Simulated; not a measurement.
# PCuNi, PBE: a self-consistent calculation at fixed positions

Program: an electronic-structure code (development build), plane waves with its own PAW datasets. The cell is a known structure type with other elements put in, at an estimated volume. It was generated, and needn't be a real material.

## Input

Lengths are in Å, energies in eV and positions fractional. Keys for the starting density, mixing and convergence are left out.

```yaml
crystal:
  lattice:
    - [1.79317084, 3.10586348, 0.0]
    - [-1.79317084, 3.10586348, 0.0]
    - [0.0, 0.0, 5.81518045]
  atoms:
    - { symbol: P, position: [0.3333, 0.3334, 0.226] }
    - { symbol: Cu, position: [0.3333, 0.3334, 0.631] }
    - { symbol: Ni, position: [0.0, 0.0, 0.0] }
kpoints:
  mp_grid: { grid: [6, 6, 3], shift: [0.0, 0.0, 0.5] }
magnetization:
  spin_polarized: false
scf:
  occupations: { method: fermi_dirac, width: 0.0449 }
hamiltonian:
  pseudopotentials: { kind: paw }
  xc: pbe
basis:
  ecutwfc: 420
```

## Result

- Free energy: -13218.8319 eV per cell, -4406.2773 eV per atom (its zero depends on the PAW datasets)
- Energy extrapolated to zero smearing: -13218.8282 eV per cell
- Valence electrons: 42
- k-points at the start of the run: 34
- Spin: not polarised

Electrons near each atom are the smooth valence density's integral over a sphere (radii in Å: P 1.39, Cu 1.40, Ni 1.38). The spheres may overlap, only waves up to 11 Å⁻¹ are summed, and the values aren't ionic charges.

| Atom | Electrons |
|---|---|
| P 1 | 4.25 |
| Cu 2 | 18.11 |
| Ni 3 | 17.26 |

Long-wave Fourier components of the smooth valence density, as its integral over the cell times exp(-iG·r), in electrons:

| h k l | d, Å | Re | Im |
|---|---|---|---|
| 0 0 1 | 5.815 | 5.18 | 9.06 |
| 1 1 0 | 3.106 | 5.49 | 14.4 |
| 1 0 0 | 3.106 | 5.49 | -14.4 |
| 0 1 0 | 3.106 | 5.48 | -14.4 |
| 0 0 2 | 2.908 | 10.8 | -14.8 |
| 1 0 1 | 2.740 | 25.2 | 3.55 |
| 1 0 -1 | 2.740 | 9.89 | 12.5 |
| 1 1 1 | 2.740 | 9.89 | -12.5 |
| 1 1 -1 | 2.740 | 25.2 | -3.55 |
| 0 1 1 | 2.740 | 25.2 | 3.55 |
| 0 1 -1 | 2.740 | 9.90 | 12.5 |
| 1 0 2 | 2.123 | 1.21 | 7.05 |
| 1 0 -2 | 2.123 | 22.0 | -4.85 |
| 1 1 2 | 2.123 | 22.0 | 4.85 |

This state isn't known to be the ground state.
